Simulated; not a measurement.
# TiCs2Cl6F, PBE +U: a self-consistent calculation at fixed positions

Program: an electronic-structure code (development build), plane waves with its own PAW datasets. The cell is a crystal's, with a point defect. It was generated, and needn't be a real material.

## Input

Lengths are in Å, energies in eV and positions fractional. Keys for the starting density, mixing and convergence are left out.

```yaml
crystal:
  lattice:
    - [0.224493, 5.285174, 5.367125]
    - [5.53749, 0.123103, 5.468516]
    - [5.551107, 5.400182, 0.109485]
  atoms:
    - { symbol: Ti, position: [0.029071, 0.993372, 0.98142] }
    - { symbol: Cs, position: [0.248746, 0.260148, 0.226381] }
    - { symbol: Cs, position: [0.764153, 0.717654, 0.781052] }
    - { symbol: Cl, position: [0.776097, 0.203799, 0.244194] }
    - { symbol: Cl, position: [0.248463, 0.740721, 0.244254] }
    - { symbol: Cl, position: [0.207076, 0.779891, 0.754626] }
    - { symbol: Cl, position: [0.766782, 0.235177, 0.772811] }
    - { symbol: Cl, position: [0.262582, 0.235263, 0.748778] }
    - { symbol: Cl, position: [0.760803, 0.801413, 0.20044] }
    - { symbol: F, position: [0.538339, 0.513098, 0.533446] }
kpoints:
  mp_grid: { grid: [3, 3, 3], shift: [0.0, 0.5, 0.5] }
magnetization:
  spin_polarized: true
scf:
  occupations: { method: gaussian, width: 0.0255 }
hamiltonian:
  pseudopotentials: { kind: paw }
  xc: pbe
  hubbard:
    projectors: all-electron-ortho-atomic
    sites: [{ species: Ti, l: d, u_eff: 5.86 }]
total_charge: -2
basis:
  ecutwfc: 420
```

## Result

- Free energy: -21129.1809 eV per cell, -2112.9181 eV per atom (its zero depends on the PAW datasets)
- Energy extrapolated to zero smearing: -21129.1809 eV per cell
- Valence electrons: 81
- k-points at the start of the run: 14
- Spin: collinear
- Total spin moment of the cell: about 1.0 μB

Electrons near each atom are the smooth valence density's integral over a sphere (radii in Å: Ti 1.40, Cs 1.40, Cl 1.28, F 0.96). The spheres may overlap, only waves up to 11 Å⁻¹ are summed, and the values aren't ionic charges. The spin moments are the program's own, from other spheres that don't overlap.

| Atom | Electrons | Spin moment, μB |
|---|---|---|
| Ti 1 | 10.66 | 0.94 |
| Cs 2 | 6.71 | 0.00 |
| Cs 3 | 6.71 | 0.00 |
| Cl 4 | 6.26 | -0.01 |
| Cl 5 | 6.25 | -0.02 |
| Cl 6 | 6.28 | -0.01 |
| Cl 7 | 6.25 | -0.04 |
| Cl 8 | 6.25 | -0.01 |
| Cl 9 | 6.27 | -0.01 |
| F 10 | 6.64 | -0.06 |

Eigenvalues of the Hubbard occupation matrices (spin up; spin down):

- Ti 1 3d: 0.06 0.07 0.24 0.37 0.99; 0.04 0.05 0.06 0.20 0.23

Long-wave Fourier components of the smooth valence density, as its integral over the cell times exp(-iG·r), in electrons:

| h k l | d, Å | Re | Im |
|---|---|---|---|
| 1 1 1 | 6.360 | 6.02 | 3.30 |
| 0 0 1 | 6.193 | 8.95 | 2.77 |
| 0 1 0 | 6.168 | 7.12 | 0.73 |
| 1 0 0 | 6.018 | 7.11 | -0.02 |
| 0 1 1 | 5.425 | 16.0 | -0.80 |
| 1 1 0 | 5.360 | 16.0 | -0.22 |
| 1 0 1 | 5.277 | 15.5 | -0.02 |
| 1 2 1 | 3.889 | 13.8 | -2.42 |
| 1 1 2 | 3.869 | 12.5 | -2.64 |
| 2 1 1 | 3.761 | 11.9 | -3.23 |
| 0 1 -1 | 3.760 | 14.3 | 2.48 |
| 1 0 -1 | 3.741 | 14.0 | -1.09 |
| 1 -1 0 | 3.701 | 14.1 | -2.23 |
| 1 2 2 | 3.337 | 4.42 | 4.96 |

This state isn't known to be the ground state.
